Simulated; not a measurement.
# IAs3O6K, a composed functional: a self-consistent calculation at fixed positions

Program: an electronic-structure code (development build), plane waves with its own PAW datasets. The cell is a crystal's, with a point defect. It was generated, and needn't be a real material.

## Input

Lengths are in Å, energies in eV and positions fractional. Keys for the starting density, mixing and convergence are left out.

```yaml
crystal:
  lattice:
    - [2.53406, 4.390661, -0.002163]
    - [-2.667558, 4.467736, 0.062864]
    - [-0.112902, 0.060847, 8.933544]
  atoms:
    - { symbol: I, position: [0.019733, 0.00695, 0.014408] }
    - { symbol: As, position: [0.349306, 0.309767, 0.225629] }
    - { symbol: As, position: [0.656606, 0.667754, 0.202561] }
    - { symbol: As, position: [0.640791, 0.7003, 0.796511] }
    - { symbol: O, position: [0.452802, 0.540377, 0.319938] }
    - { symbol: O, position: [0.482987, 0.013184, 0.320214] }
    - { symbol: O, position: [0.021969, 0.438329, 0.331301] }
    - { symbol: O, position: [0.960948, 0.530443, 0.667561] }
    - { symbol: O, position: [0.47677, 0.014483, 0.664154] }
    - { symbol: O, position: [0.520882, 0.511424, 0.682049] }
    - { symbol: K, position: [0.00595, 0.012559, 0.498877] }
kpoints:
  mp_grid: { grid: [4, 4, 2], shift: [0.0, 0.5, 0.0] }
magnetization:
  spin_polarized: false
scf:
  occupations: { method: fermi_dirac }
  lower_state_search: "off"
hamiltonian:
  pseudopotentials: { kind: paw }
  xc: { exchange: rpbe, correlation: pbe }
basis:
  ecutwfc: 420
```

## Result

- Free energy: -27057.4268 eV per cell, -2459.7661 eV per atom (its zero depends on the PAW datasets)
- Energy extrapolated to zero smearing: -27057.2847 eV per cell
- Valence electrons: 107
- k-points at the start of the run: 16
- Spin: not polarised

Electrons near each atom are the smooth valence density's integral over a sphere (radii in Å: I 1.40, As 1.40, O 0.95, K 1.40). The spheres may overlap, only waves up to 11 Å⁻¹ are summed, and the values aren't ionic charges.

| Atom | Electrons |
|---|---|
| I 1 | 15.04 |
| As 2 | 16.25 |
| As 3 | 14.50 |
| As 4 | 15.08 |
| O 5 | 5.82 |
| O 6 | 5.97 |
| O 7 | 5.75 |
| O 8 | 5.42 |
| O 9 | 5.46 |
| O 10 | 5.52 |
| K 11 | 7.82 |

Long-wave Fourier components of the smooth valence density, as its integral over the cell times exp(-iG·r), in electrons:

| h k l | d, Å | Re | Im |
|---|---|---|---|
| 0 0 1 | 8.931 | 1.75 | -15.5 |
| 0 1 0 | 4.542 | -4.24 | 9.39 |
| 0 0 2 | 4.465 | -29.7 | -6.64 |
| 1 1 0 | 4.427 | -9.43 | -16.4 |
| 1 0 0 | 4.426 | -12.0 | 5.94 |
| 0 1 1 | 4.096 | -6.31 | 9.14 |
| 0 1 -1 | 4.003 | 20.1 | 0.16 |
| 1 0 -1 | 3.989 | 17.2 | -1.07 |
| 1 1 1 | 3.988 | 16.3 | -0.33 |
| 1 1 -1 | 3.946 | -2.07 | -8.36 |
| 1 0 1 | 3.943 | -7.30 | 7.80 |
| 0 1 2 | 3.231 | 29.7 | -7.06 |
| 1 0 -2 | 3.167 | 37.1 | -6.45 |
| 1 1 2 | 3.165 | 34.7 | 5.57 |

This state isn't known to be the ground state.
